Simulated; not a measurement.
# F8Ru4, revPBE: a self-consistent calculation at fixed positions

Program: an electronic-structure code (development build), plane waves with its own PAW datasets. The cell is a known structure type with other elements put in, then strained and with its atoms displaced. It was generated, and needn't be a real material.

## Input

Lengths are in Å, energies in eV and positions fractional. Keys for the starting density, mixing and convergence are left out.

```yaml
crystal:
  lattice:
    - [5.322166, -0.046086, 0.0135]
    - [-0.046086, 5.296295, -0.039828]
    - [0.013853, -0.04087, 5.427429]
  atoms:
    - { symbol: F, position: [0.209683, 0.193908, 0.626046] }
    - { symbol: F, position: [0.173613, 0.815028, 0.37466] }
    - { symbol: F, position: [0.787272, 0.819253, 0.629261] }
    - { symbol: F, position: [0.809296, 0.193597, 0.38984] }
    - { symbol: Ru, position: [0.005912, 0.982412, 0.989413] }
    - { symbol: Ru, position: [0.510885, 0.992142, 0.492333] }
    - { symbol: Ru, position: [0.98785, 0.50373, 0.491131] }
    - { symbol: Ru, position: [0.524988, 0.497139, 0.021981] }
    - { symbol: F, position: [0.290636, 0.300059, 0.282171] }
    - { symbol: F, position: [0.314265, 0.698688, 0.723135] }
    - { symbol: F, position: [0.703098, 0.71683, 0.298759] }
    - { symbol: F, position: [0.67986, 0.304529, 0.697] }
kpoints:
  mp_grid: { grid: [4, 4, 4], shift: [0.0, 0.0, 0.5] }
magnetization:
  spin_polarized: false
scf:
  occupations: { method: methfessel_paxton, width: 0.0115 }
  lower_state_search: "off"
hamiltonian:
  pseudopotentials: { kind: paw }
  xc: revpbe
basis:
  ecutwfc: 420
```

## Result

- Free energy: -29993.5863 eV per cell, -2499.4655 eV per atom (its zero depends on the PAW datasets)
- Energy extrapolated to zero smearing: -29993.5863 eV per cell
- Valence electrons: 120
- k-points at the start of the run: 32
- Spin: not polarised

Electrons near each atom are the smooth valence density's integral over a sphere (radii in Å: F 0.96, Ru 1.40). The spheres may overlap, only waves up to 11 Å⁻¹ are summed, and the values aren't ionic charges.

| Atom | Electrons |
|---|---|
| F 1 | 6.70 |
| F 2 | 6.72 |
| F 3 | 6.77 |
| F 4 | 6.79 |
| Ru 5 | 14.44 |
| Ru 6 | 15.30 |
| Ru 7 | 15.05 |
| Ru 8 | 14.65 |
| F 9 | 6.67 |
| F 10 | 6.65 |
| F 11 | 6.74 |
| F 12 | 6.70 |

Long-wave Fourier components of the smooth valence density, as its integral over the cell times exp(-iG·r), in electrons:

| h k l | d, Å | Re | Im |
|---|---|---|---|
| 0 0 1 | 5.427 | -24.9 | -1.70 |
| 1 0 0 | 5.322 | -0.14 | 3.59 |
| 0 1 0 | 5.295 | 2.10 | 2.04 |
| 0 1 -1 | 3.819 | -4.66 | -0.75 |
| 1 0 1 | 3.809 | -3.14 | -2.77 |
| 1 0 -1 | 3.790 | -3.47 | -1.46 |
| 1 -1 0 | 3.787 | 6.60 | -2.88 |
| 0 1 1 | 3.762 | -4.61 | 3.08 |
| 1 1 0 | 3.721 | 3.92 | -0.04 |
| 1 -1 1 | 3.126 | 35.9 | -8.18 |
| 1 -1 -1 | 3.085 | 36.3 | 2.03 |
| 1 1 -1 | 3.079 | 36.5 | -6.80 |
| 1 1 1 | 3.059 | 36.4 | 5.71 |
| 0 0 2 | 2.713 | 17.4 | 0.51 |

This state isn't known to be the ground state.
